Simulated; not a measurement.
# K2Sb2O6, HSE06: a self-consistent calculation at fixed positions

Program: an electronic-structure code (development build), plane waves with its own PAW datasets. The cell matches entry 1010566 of the Crystallography Open Database, at 1.044 times its volume per atom.

## Input

Lengths are in Å, energies in eV and positions fractional. Keys for the starting density, mixing and convergence are left out.

```yaml
crystal:
  lattice:
    - [2.139104, -4.999327, 0.0]
    - [2.139104, -2.042024, -4.563272]
    - [4.772455, 4.999327, 0.0]
  atoms:
    - { symbol: K, position: [0.712, 0.644, 0.068] }
    - { symbol: K, position: [0.288, 0.356, 0.932] }
    - { symbol: Sb, position: [0.322, 0.839, 0.483] }
    - { symbol: Sb, position: [0.678, 0.161, 0.517] }
    - { symbol: O, position: [0.75, 0.77, 0.66] }
    - { symbol: O, position: [0.14, 0.09, 0.66] }
    - { symbol: O, position: [0.43, 0.48, 0.66] }
    - { symbol: O, position: [0.25, 0.23, 0.34] }
    - { symbol: O, position: [0.86, 0.91, 0.34] }
    - { symbol: O, position: [0.57, 0.52, 0.34] }
kpoints:
  mp_grid: { grid: [3, 2, 2], shift: [0, 0, 0] }
magnetization:
  spin_polarized: false
scf:
  occupations: { method: gaussian, width: 0.2609 }
hamiltonian:
  pseudopotentials: { kind: paw }
  xc: hse06
basis:
  ecutwfc: 420
```

## Result

The hybrid ran on the mesh above. Its free energy and density were then corrected to a 4×4×3 mesh, by adding the change that a PBE run showed between the two meshes.

- Free energy: -19456.5258 eV per cell, -1945.6526 eV per atom (its zero depends on the PAW datasets)
- Valence electrons: 84
- k-points at the start of the run: 8
- Spin: not polarised

Electrons near each atom are the smooth valence density's integral over a sphere (radii in Å: K 1.40, Sb 1.40, O 0.95). The spheres may overlap, only waves up to 11 Å⁻¹ are summed, and the values aren't ionic charges.

| Atom | Electrons |
|---|---|
| K 1 | 7.91 |
| K 2 | 7.91 |
| Sb 3 | 13.58 |
| Sb 4 | 13.58 |
| O 5 | 5.72 |
| O 6 | 5.72 |
| O 7 | 5.72 |
| O 8 | 5.72 |
| O 9 | 5.72 |
| O 10 | 5.72 |

Long-wave Fourier components of the smooth valence density, as its integral over the cell times exp(-iG·r), in electrons:

| h k l | d, Å | Re | Im |
|---|---|---|---|
| 0 0 1 | 6.157 | -29.9 | 0.00 |
| 0 1 0 | 4.563 | 3.19 | 0.00 |
| 1 0 -1 | 4.563 | 3.20 | 0.00 |
| 1 1 0 | 4.563 | 3.19 | 0.00 |
| 0 1 1 | 4.195 | -15.3 | 0.00 |
| 1 1 -1 | 4.195 | -15.3 | 0.00 |
| 1 0 0 | 4.195 | -15.3 | 0.00 |
| 0 1 -1 | 3.297 | -18.3 | 0.00 |
| 1 0 -2 | 3.297 | -18.3 | 0.00 |
| 1 1 1 | 3.297 | -18.3 | 0.00 |
| 0 0 2 | 3.079 | 12.3 | 0.00 |
| 0 1 2 | 2.907 | 10.2 | 0.00 |
| 1 1 -2 | 2.907 | 10.2 | 0.00 |
| 1 0 1 | 2.907 | 10.2 | 0.00 |

This state isn't known to be the ground state.
